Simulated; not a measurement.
# Pb2CuNb, PBE +U: a self-consistent calculation at fixed positions

Program: an electronic-structure code (development build), plane waves with its own PAW datasets. The cell is a known structure type with other elements put in, then strained and with its atoms displaced. It was generated, and needn't be a real material.

## Input

Lengths are in Å, energies in eV and positions fractional. Keys for the starting density, mixing and convergence are left out.

```yaml
crystal:
  lattice:
    - [-0.002266, 3.538331, 3.53306]
    - [3.536223, 0.008521, 3.522273]
    - [3.551215, 3.542536, -0.006471]
  atoms:
    - { symbol: Pb, position: [0.789133, 0.709868, 0.703414] }
    - { symbol: Cu, position: [0.559747, 0.499241, 0.496557] }
    - { symbol: Nb, position: [0.169867, 0.26883, 0.257214] }
    - { symbol: Pb, position: [0.058508, 0.001904, 0.965517] }
kpoints:
  mp_grid: { grid: [5, 5, 5], shift: [0.5, 0.5, 0.5] }
magnetization:
  spin_polarized: true
  magnetic_field: 2.83
scf:
  occupations: { method: fermi_dirac }
hamiltonian:
  pseudopotentials: { kind: paw }
  xc: pbe
  hubbard:
    projectors: all-electron-ortho-atomic
    sites:
      - { species: Cu, l: d, u_eff: 2.44 }
      - { species: Nb, l: d, u_eff: 1.89 }
basis:
  ecutwfc: 420
```

## Result

- Free energy: -34984.5484 eV per cell, -8746.1371 eV per atom (its zero depends on the PAW datasets)
- Energy extrapolated to zero smearing: -34984.4978 eV per cell
- Valence electrons: 60
- k-points at the start of the run: 63
- Spin: collinear
- Total spin moment of the cell: about 2.9 μB

Electrons near each atom are the smooth valence density's integral over a sphere (radii in Å: Pb 1.40, Cu 1.40, Nb 1.40). The spheres may overlap, only waves up to 11 Å⁻¹ are summed, and the values aren't ionic charges. The spin moments are the program's own, from other spheres that don't overlap.

| Atom | Electrons | Spin moment, μB |
|---|---|---|
| Pb 1 | 12.16 | 0.00 |
| Cu 2 | 18.44 | 0.06 |
| Nb 3 | 11.30 | 1.70 |
| Pb 4 | 12.26 | 0.00 |

Long-wave Fourier components of the smooth valence density, as its integral over the cell times exp(-iG·r), in electrons:

| h k l | d, Å | Re | Im |
|---|---|---|---|
| 0 0 1 | 4.094 | -10.1 | 2.10 |
| 1 0 0 | 4.088 | 0.61 | 4.14 |
| 1 1 1 | 4.084 | -5.94 | 3.17 |
| 0 1 0 | 4.071 | -10.1 | 0.34 |
| 0 1 1 | 3.545 | 8.80 | -0.96 |
| 1 0 1 | 3.536 | 7.39 | -10.7 |
| 1 1 0 | 3.531 | 6.53 | -12.0 |
| 1 1 2 | 2.508 | 28.8 | 0.96 |
| 1 0 -1 | 2.508 | 27.1 | -8.73 |
| 2 1 1 | 2.500 | 24.7 | -7.48 |
| 1 -1 0 | 2.499 | 27.6 | -6.73 |
| 0 1 -1 | 2.497 | 30.5 | -2.22 |
| 1 2 1 | 2.495 | 28.7 | -1.21 |
| 0 1 2 | 2.141 | -3.21 | 2.32 |

This state isn't known to be the ground state.
